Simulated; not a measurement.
# Na6Mo2O6N2, r2SCAN: a self-consistent calculation at fixed positions

Program: an electronic-structure code (development build), plane waves with its own PAW datasets. The cell is strained, with displaced atoms. It was generated, and needn't be a real material.

## Input

Lengths are in Å, energies in eV and positions fractional. Keys for the starting density, mixing and convergence are left out.

```yaml
crystal:
  lattice:
    - [7.516297, 0.001158, 0.197763]
    - [0.000999, 6.473463, 0.034136]
    - [0.153886, 0.030798, 5.657051]
  atoms:
    - { symbol: Na, position: [0.239943, 0.332715, 0.982245] }
    - { symbol: Na, position: [0.24838, 0.671119, 0.477482] }
    - { symbol: Na, position: [0.750507, 0.332511, 0.984635] }
    - { symbol: Na, position: [0.739732, 0.664993, 0.4837] }
    - { symbol: Mo, position: [0.999713, 0.821867, 0.987089] }
    - { symbol: Mo, position: [0.497539, 0.177413, 0.497435] }
    - { symbol: O, position: [0.200331, 0.691163, 0.90486] }
    - { symbol: O, position: [0.29073, 0.31255, 0.38993] }
    - { symbol: O, position: [0.794588, 0.690177, 0.898964] }
    - { symbol: O, position: [0.696453, 0.308488, 0.39676] }
    - { symbol: Na, position: [0.499402, 0.843404, 0.989595] }
    - { symbol: Na, position: [0.000869, 0.153042, 0.484512] }
    - { symbol: "N", position: [0.492593, 0.178742, 0.818784] }
    - { symbol: "N", position: [0.991214, 0.825789, 0.319465] }
    - { symbol: O, position: [0.997296, 0.106258, 0.884408] }
    - { symbol: O, position: [0.501868, 0.906489, 0.390925] }
kpoints:
  mp_grid: { grid: [3, 3, 3], shift: [0.5, 0.5, 0.0] }
magnetization:
  spin_polarized: false
scf:
  occupations: { method: fermi_dirac }
  lower_state_search: "off"
hamiltonian:
  pseudopotentials: { kind: paw }
  xc: r2scan
basis:
  ecutwfc: 500
```

## Result

- Free energy: -23058.7844 eV per cell, -1441.1740 eV per atom (its zero depends on the PAW datasets)
- Energy extrapolated to zero smearing: -23058.7844 eV per cell
- Valence electrons: 128
- k-points at the start of the run: 14
- Spin: not polarised

Electrons near each atom are the smooth valence density's integral over a sphere (radii in Å: Na 1.40, Mo 1.40, O 0.95, N 1.02). The spheres may overlap, only waves up to 11 Å⁻¹ are summed, and the values aren't ionic charges.

| Atom | Electrons |
|---|---|
| Na 1 | 8.36 |
| Na 2 | 8.30 |
| Na 3 | 8.32 |
| Na 4 | 8.33 |
| Mo 5 | 13.66 |
| Mo 6 | 13.78 |
| O 7 | 5.77 |
| O 8 | 5.67 |
| O 9 | 5.70 |
| O 10 | 5.76 |
| Na 11 | 8.30 |
| Na 12 | 8.33 |
| N 13 | 4.89 |
| N 14 | 4.81 |
| O 15 | 5.66 |
| O 16 | 5.70 |

Long-wave Fourier components of the smooth valence density, as its integral over the cell times exp(-iG·r), in electrons:

| h k l | d, Å | Re | Im |
|---|---|---|---|
| 1 0 0 | 7.508 | 0.12 | -0.12 |
| 0 1 0 | 6.473 | 8.71 | -0.31 |
| 0 0 1 | 5.651 | 0.21 | -0.14 |
| 1 -1 0 | 4.903 | 0.53 | -13.3 |
| 1 1 0 | 4.902 | -0.65 | 13.2 |
| 1 0 1 | 4.636 | 15.7 | 2.56 |
| 1 0 -1 | 4.403 | 15.7 | -2.62 |
| 0 1 1 | 4.280 | -0.24 | 12.3 |
| 0 1 -1 | 4.235 | -1.09 | 11.5 |
| 1 1 1 | 3.784 | 2.73 | 0.06 |
| 2 0 0 | 3.754 | 5.07 | -1.69 |
| 1 -1 1 | 3.753 | 3.00 | 1.03 |
| 1 -1 -1 | 3.655 | 1.36 | -0.21 |
| 1 1 -1 | 3.627 | 2.24 | -0.27 |

This state isn't known to be the ground state.
